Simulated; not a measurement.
# CsHgCl3, r2SCAN: a self-consistent calculation at fixed positions

Program: an electronic-structure code (development build), plane waves with its own PAW datasets. The cell is a known structure type with other elements put in, at an estimated volume. It was generated, and needn't be a real material.

## Input

Lengths are in Å, energies in eV and positions fractional. Keys for the starting density, mixing and convergence are left out.

```yaml
crystal:
  lattice:
    - [5.527417, 0.0, 0.0]
    - [0.0, 5.527417, 0.0]
    - [0.0, 0.0, 5.527417]
  atoms:
    - { symbol: Cs, position: [0.0, 0.0, 0.0] }
    - { symbol: Hg, position: [0.5, 0.5, 0.5] }
    - { symbol: Cl, position: [0.0, 0.5, 0.5] }
    - { symbol: Cl, position: [0.5, 0.0, 0.5] }
    - { symbol: Cl, position: [0.5, 0.5, 0.0] }
kpoints:
  mp_grid: { grid: [3, 3, 3], shift: [0.5, 0.5, 0.5] }
magnetization:
  spin_polarized: false
scf:
  occupations: { method: cold, width: 0.0102 }
  lower_state_search: "off"
hamiltonian:
  pseudopotentials: { kind: paw }
  xc: r2scan
basis:
  ecutwfc: 500
```

## Result

- Free energy: -22771.2482 eV per cell, -4554.2496 eV per atom (its zero depends on the PAW datasets)
- Energy extrapolated to zero smearing: -22771.2482 eV per cell
- Valence electrons: 50
- k-points at the start of the run: 4
- Spin: not polarised

Electrons near each atom are the smooth valence density's integral over a sphere (radii in Å: Cs 1.40, Hg 1.40, Cl 1.28). The spheres may overlap, only waves up to 11 Å⁻¹ are summed, and the values aren't ionic charges.

| Atom | Electrons |
|---|---|
| Cs 1 | 6.66 |
| Hg 2 | 18.29 |
| Cl 3 | 6.16 |
| Cl 4 | 6.16 |
| Cl 5 | 6.16 |

Long-wave Fourier components of the smooth valence density, as its integral over the cell times exp(-iG·r), in electrons:

| h k l | d, Å | Re | Im |
|---|---|---|---|
| 0 0 1 | 5.527 | -16.6 | 0.00 |
| 0 1 0 | 5.527 | -16.6 | 0.00 |
| 1 0 0 | 5.527 | -16.6 | 0.00 |
| 0 1 1 | 3.909 | 14.5 | 0.00 |
| 0 1 -1 | 3.909 | 14.5 | 0.00 |
| 1 0 1 | 3.909 | 14.5 | 0.00 |
| 1 0 -1 | 3.909 | 14.5 | 0.00 |
| 1 1 0 | 3.909 | 14.5 | 0.00 |
| 1 -1 0 | 3.909 | 14.5 | 0.00 |
| 1 1 1 | 3.191 | 1.75 | 0.00 |
| 1 1 -1 | 3.191 | 1.75 | 0.00 |
| 1 -1 1 | 3.191 | 1.75 | 0.00 |
| 1 -1 -1 | 3.191 | 1.75 | 0.00 |
| 0 0 2 | 2.764 | 23.3 | 0.00 |

This state isn't known to be the ground state.
